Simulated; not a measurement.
# O6Sr2MoCo, a composed functional: a self-consistent calculation at fixed positions

Program: an electronic-structure code (development build), plane waves with its own PAW datasets. The cell is a known structure type with other elements put in, at an estimated volume. It was generated, and needn't be a real material.

## Input

Lengths are in Å, energies in eV and positions fractional. Keys for the starting density, mixing and convergence are left out.

```yaml
crystal:
  lattice:
    - [0.0, 3.91152, 3.91152]
    - [3.91152, 0.0, 3.91152]
    - [3.91152, 3.91152, 0.0]
  atoms:
    - { symbol: O, position: [0.7386, 0.2614, 0.2614] }
    - { symbol: O, position: [0.2614, 0.7386, 0.2614] }
    - { symbol: O, position: [0.2614, 0.7386, 0.7386] }
    - { symbol: O, position: [0.7386, 0.2614, 0.7386] }
    - { symbol: O, position: [0.2614, 0.2614, 0.7386] }
    - { symbol: O, position: [0.7386, 0.7386, 0.2614] }
    - { symbol: Sr, position: [0.25, 0.25, 0.25] }
    - { symbol: Sr, position: [0.75, 0.75, 0.75] }
    - { symbol: Mo, position: [0.5, 0.5, 0.5] }
    - { symbol: Co, position: [0.0, 0.0, 0.0] }
kpoints:
  mp_grid: { grid: [2, 2, 2], shift: [0, 0, 0] }
magnetization:
  spin_polarized: false
scf:
  occupations: { method: fermi_dirac }
hamiltonian:
  pseudopotentials: { kind: paw }
  xc:
    exchange: pbe
    correlation: pbe
    exx: { coeff: 0.376, omega: 0.304 }
basis:
  ecutwfc: 420
```

## Result

The hybrid ran on the mesh above. Its free energy and density were then corrected to a 4×4×4 mesh, by adding the change that a PBE run showed between the two meshes.

- Free energy: -20587.3033 eV per cell, -2058.7303 eV per atom (its zero depends on the PAW datasets)
- Valence electrons: 87
- k-points at the start of the run: 3
- Spin: not polarised

Electrons near each atom are the smooth valence density's integral over a sphere (radii in Å: O 0.95, Sr 1.40, Mo 1.40, Co 1.39). The spheres may overlap, only waves up to 11 Å⁻¹ are summed, and the values aren't ionic charges.

| Atom | Electrons |
|---|---|
| O 1 | 5.82 |
| O 2 | 5.82 |
| O 3 | 5.82 |
| O 4 | 5.82 |
| O 5 | 5.82 |
| O 6 | 5.82 |
| Sr 7 | 8.00 |
| Sr 8 | 8.00 |
| Mo 9 | 14.29 |
| Co 10 | 16.83 |

Long-wave Fourier components of the smooth valence density, as its integral over the cell times exp(-iG·r), in electrons:

| h k l | d, Å | Re | Im |
|---|---|---|---|
| 0 1 0 | 4.517 | 2.06 | 0.00 |
| 1 0 0 | 4.517 | 2.06 | 0.00 |
| 1 1 1 | 4.517 | 2.06 | 0.00 |
| 0 0 1 | 4.517 | 2.06 | 0.00 |
| 0 1 1 | 3.912 | 21.5 | 0.00 |
| 1 0 1 | 3.912 | 21.5 | 0.00 |
| 1 1 0 | 3.912 | 21.5 | 0.00 |
| 0 1 -1 | 2.766 | 18.7 | 0.00 |
| 1 0 -1 | 2.766 | 18.7 | 0.00 |
| 1 1 2 | 2.766 | 18.7 | 0.00 |
| 1 2 1 | 2.766 | 18.7 | 0.00 |
| 1 -1 0 | 2.766 | 18.7 | 0.00 |
| 2 1 1 | 2.766 | 18.7 | 0.00 |
| 0 1 2 | 2.359 | 5.86 | 0.00 |

This state isn't known to be the ground state.
